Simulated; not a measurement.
# Y3Ga3Mg3, PBE: a self-consistent calculation at fixed positions

Program: an electronic-structure code (development build), plane waves with its own PAW datasets. The cell matches entry 2216819 of the Crystallography Open Database, at 1.044 times its volume per atom.

## Input

Lengths are in Å, energies in eV and positions fractional. Keys for the starting density, mixing and convergence are left out.

```yaml
crystal:
  lattice:
    - [3.687426, 6.386808, 0.0]
    - [-3.687426, 6.386808, 0.0]
    - [0.0, 0.0, 4.484934]
  atoms:
    - { symbol: "Y", position: [0.57308, 0.42692, 0.5] }
    - { symbol: "Y", position: [0.42692, 0.0, 0.5] }
    - { symbol: "Y", position: [0.0, 0.57308, 0.5] }
    - { symbol: Ga, position: [0.3333, 0.3334, 0.0] }
    - { symbol: Ga, position: [0.6667, 0.6666, 0.0] }
    - { symbol: Ga, position: [0.0, 0.0, 0.5] }
    - { symbol: Mg, position: [0.2443, 0.7557, 0.0] }
    - { symbol: Mg, position: [0.7557, 0.0, 0.0] }
    - { symbol: Mg, position: [0.0, 0.2443, 0.0] }
kpoints:
  mp_grid: { grid: [3, 3, 4], shift: [0.0, 0.0, 0.0] }
magnetization:
  spin_polarized: false
scf:
  occupations: { method: methfessel_paxton, width: 0.015 }
  lower_state_search: "off"
hamiltonian:
  pseudopotentials: { kind: paw }
  xc: pbe
basis:
  ecutwfc: 420
```

## Result

- Free energy: -28671.0348 eV per cell, -3185.6705 eV per atom (its zero depends on the PAW datasets)
- Energy extrapolated to zero smearing: -28671.0346 eV per cell
- Valence electrons: 102
- k-points at the start of the run: 12
- Spin: not polarised

Electrons near each atom are the smooth valence density's integral over a sphere (radii in Å: Y 1.40, Ga 1.40, Mg 1.40). The spheres may overlap, only waves up to 11 Å⁻¹ are summed, and the values aren't ionic charges.

| Atom | Electrons |
|---|---|
| Y 1 | 8.81 |
| Y 2 | 8.81 |
| Y 3 | 8.81 |
| Ga 4 | 12.03 |
| Ga 5 | 12.03 |
| Ga 6 | 11.99 |
| Mg 7 | 8.95 |
| Mg 8 | 8.95 |
| Mg 9 | 8.95 |

Long-wave Fourier components of the smooth valence density, as its integral over the cell times exp(-iG·r), in electrons:

| h k l | d, Å | Re | Im |
|---|---|---|---|
| 0 1 0 | 6.387 | 2.48 | 0.00 |
| 1 1 0 | 6.387 | 2.49 | 0.00 |
| 1 0 0 | 6.387 | 2.49 | 0.00 |
| 0 0 1 | 4.485 | 13.3 | 0.00 |
| 1 2 0 | 3.687 | 15.7 | 4.11 |
| 1 -1 0 | 3.687 | 15.7 | 4.11 |
| 2 1 0 | 3.687 | 15.7 | -4.11 |
| 0 1 1 | 3.670 | -6.84 | 0.00 |
| 0 1 -1 | 3.670 | -6.84 | 0.00 |
| 1 0 1 | 3.670 | -6.83 | 0.00 |
| 1 0 -1 | 3.670 | -6.83 | 0.00 |
| 1 1 1 | 3.670 | -6.83 | 0.00 |
| 1 1 -1 | 3.670 | -6.83 | 0.00 |
| 0 2 0 | 3.193 | 5.01 | 0.00 |

This state isn't known to be the ground state.
